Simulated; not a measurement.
# Au2As4Ce2, r2SCAN: a self-consistent calculation at fixed positions

Program: an electronic-structure code (development build), plane waves with its own PAW datasets. The cell is a known structure type with other elements put in, then strained and with its atoms displaced. It was generated, and needn't be a real material.

## Input

Lengths are in Å, energies in eV and positions fractional. Keys for the starting density, mixing and convergence are left out.

```yaml
crystal:
  lattice:
    - [4.183657, 0.001623, 0.0108]
    - [0.001623, 4.194911, 0.00456]
    - [0.027878, 0.011771, 10.76708]
  atoms:
    - { symbol: Au, position: [0.722386, 0.235627, 0.990535] }
    - { symbol: Au, position: [0.24081, 0.7381, 0.006927] }
    - { symbol: As, position: [0.240942, 0.257985, 0.166257] }
    - { symbol: As, position: [0.77012, 0.75007, 0.823489] }
    - { symbol: Ce, position: [0.286568, 0.248531, 0.72994], spin: 1.0 }
    - { symbol: Ce, position: [0.746939, 0.750857, 0.268805], spin: -1.0 }
    - { symbol: As, position: [0.792195, 0.281815, 0.48889] }
    - { symbol: As, position: [0.253646, 0.768288, 0.486392] }
kpoints:
  mp_grid: { grid: [4, 4, 2], shift: [0.5, 0.0, 0.5] }
magnetization:
  spin_polarized: true
scf:
  occupations: { method: fermi_dirac }
hamiltonian:
  pseudopotentials: { kind: paw }
  xc: r2scan
basis:
  ecutwfc: 500
```

## Result

- Free energy: -58971.4039 eV per cell, -7371.4255 eV per atom (its zero depends on the PAW datasets)
- Energy extrapolated to zero smearing: -58971.3326 eV per cell
- Valence electrons: 122
- k-points at the start of the run: 16
- Spin: collinear
- Total spin moment of the cell: about 0.0 μB

Electrons near each atom are the smooth valence density's integral over a sphere (radii in Å: Au 1.40, As 1.40, Ce 1.40). The spheres may overlap, only waves up to 11 Å⁻¹ are summed, and the values aren't ionic charges. The spin moments are the program's own, from other spheres that don't overlap.

| Atom | Electrons | Spin moment, μB |
|---|---|---|
| Au 1 | 17.84 | 0.00 |
| Au 2 | 17.85 | 0.00 |
| As 3 | 14.11 | 0.02 |
| As 4 | 14.10 | -0.02 |
| Ce 5 | 9.23 | 0.94 |
| Ce 6 | 9.26 | -0.88 |
| As 7 | 13.89 | -0.01 |
| As 8 | 13.90 | 0.00 |

Long-wave Fourier components of the smooth valence density, as its integral over the cell times exp(-iG·r), in electrons:

| h k l | d, Å | Re | Im |
|---|---|---|---|
| 0 0 1 | 10.767 | 18.6 | -1.53 |
| 0 0 2 | 5.383 | 27.0 | 3.51 |
| 0 1 0 | 4.195 | -1.28 | 0.23 |
| 1 0 0 | 4.184 | 1.64 | -0.47 |
| 0 1 1 | 3.912 | -5.13 | -0.01 |
| 1 0 1 | 3.906 | -12.6 | -1.47 |
| 0 1 -1 | 3.906 | 6.92 | -1.45 |
| 1 0 -1 | 3.893 | 6.19 | 0.49 |
| 0 0 3 | 3.589 | -13.1 | -6.61 |
| 0 1 2 | 3.312 | -18.6 | -0.46 |
| 1 0 2 | 3.312 | -21.2 | -0.97 |
| 0 1 -2 | 3.305 | 17.6 | -1.59 |
| 1 0 -2 | 3.295 | 23.6 | -2.58 |
| 1 1 0 | 2.963 | 13.0 | 0.83 |

This state isn't known to be the ground state. An open f shell has many self-consistent states, and a run often ends in a higher one.
